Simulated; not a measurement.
# TlTiO3, HSE06: a self-consistent calculation at fixed positions

Program: an electronic-structure code (development build), plane waves with its own PAW datasets. The cell is a known structure type with other elements put in, at an estimated volume. It was generated, and needn't be a real material.

## Input

Lengths are in Å, energies in eV and positions fractional. Keys for the starting density, mixing and convergence are left out.

```yaml
crystal:
  lattice:
    - [3.86948182, 0.0, 0.0]
    - [0.0, 3.86948182, 0.0]
    - [0.0, 0.0, 4.14367329]
  atoms:
    - { symbol: Tl, position: [0.0, 0.0, 0.0] }
    - { symbol: Ti, position: [0.5, 0.5, 0.54], spin: 1.0 }
    - { symbol: O, position: [0.5, 0.5, 0.118] }
    - { symbol: O, position: [0.5, 0.0, 0.621] }
    - { symbol: O, position: [0.0, 0.5, 0.621] }
kpoints:
  mp_grid: { grid: [3, 3, 3], shift: [0, 0, 0] }
magnetization:
  spin_polarized: true
scf:
  occupations: { method: fermi_dirac }
hamiltonian:
  pseudopotentials: { kind: paw }
  xc: hse06
basis:
  ecutwfc: 420
```

## Result

The hybrid ran on the mesh above. Its free energy and density were then corrected to a 5×5×4 mesh, by adding the change that a PBE run showed between the two meshes.

- Free energy: -15650.4290 eV per cell, -3130.0858 eV per atom (its zero depends on the PAW datasets)
- Valence electrons: 43
- k-points at the start of the run: 6
- Spin: collinear
- Total spin moment of the cell: about 0.1 μB

Electrons near each atom are the smooth valence density's integral over a sphere (radii in Å: Tl 1.40, Ti 1.40, O 0.95). The spheres may overlap, only waves up to 11 Å⁻¹ are summed, and the values aren't ionic charges. The spin moments are the program's own, from other spheres that don't overlap.

| Atom | Electrons | Spin moment, μB |
|---|---|---|
| Tl 1 | 11.07 | 0.03 |
| Ti 2 | 12.07 | 0.00 |
| O 3 | 5.72 | 0.03 |
| O 4 | 5.73 | 0.02 |
| O 5 | 5.73 | 0.02 |

Long-wave Fourier components of the smooth valence density, as its integral over the cell times exp(-iG·r), in electrons:

| h k l | d, Å | Re | Im |
|---|---|---|---|
| 0 0 1 | 4.144 | -3.22 | 5.79 |
| 0 1 0 | 3.869 | -4.91 | 0.00 |
| 1 0 0 | 3.869 | -4.91 | 0.00 |
| 0 1 1 | 2.828 | 9.86 | 1.26 |
| 0 1 -1 | 2.828 | 9.86 | -1.26 |
| 1 0 1 | 2.828 | 9.86 | 1.26 |
| 1 0 -1 | 2.828 | 9.86 | -1.26 |
| 1 1 0 | 2.736 | 8.55 | 0.00 |
| 1 -1 0 | 2.736 | 8.55 | 0.00 |
| 1 1 1 | 2.283 | 7.32 | -6.02 |
| 1 1 -1 | 2.283 | 7.32 | 6.02 |
| 1 -1 1 | 2.283 | 7.32 | -6.02 |
| 1 -1 -1 | 2.283 | 7.32 | 6.02 |
| 0 0 2 | 2.072 | 9.05 | -12.0 |

This state isn't known to be the ground state. A hybrid can settle in a wrong state on a partly filled d or f shell, so these values are doubtful.
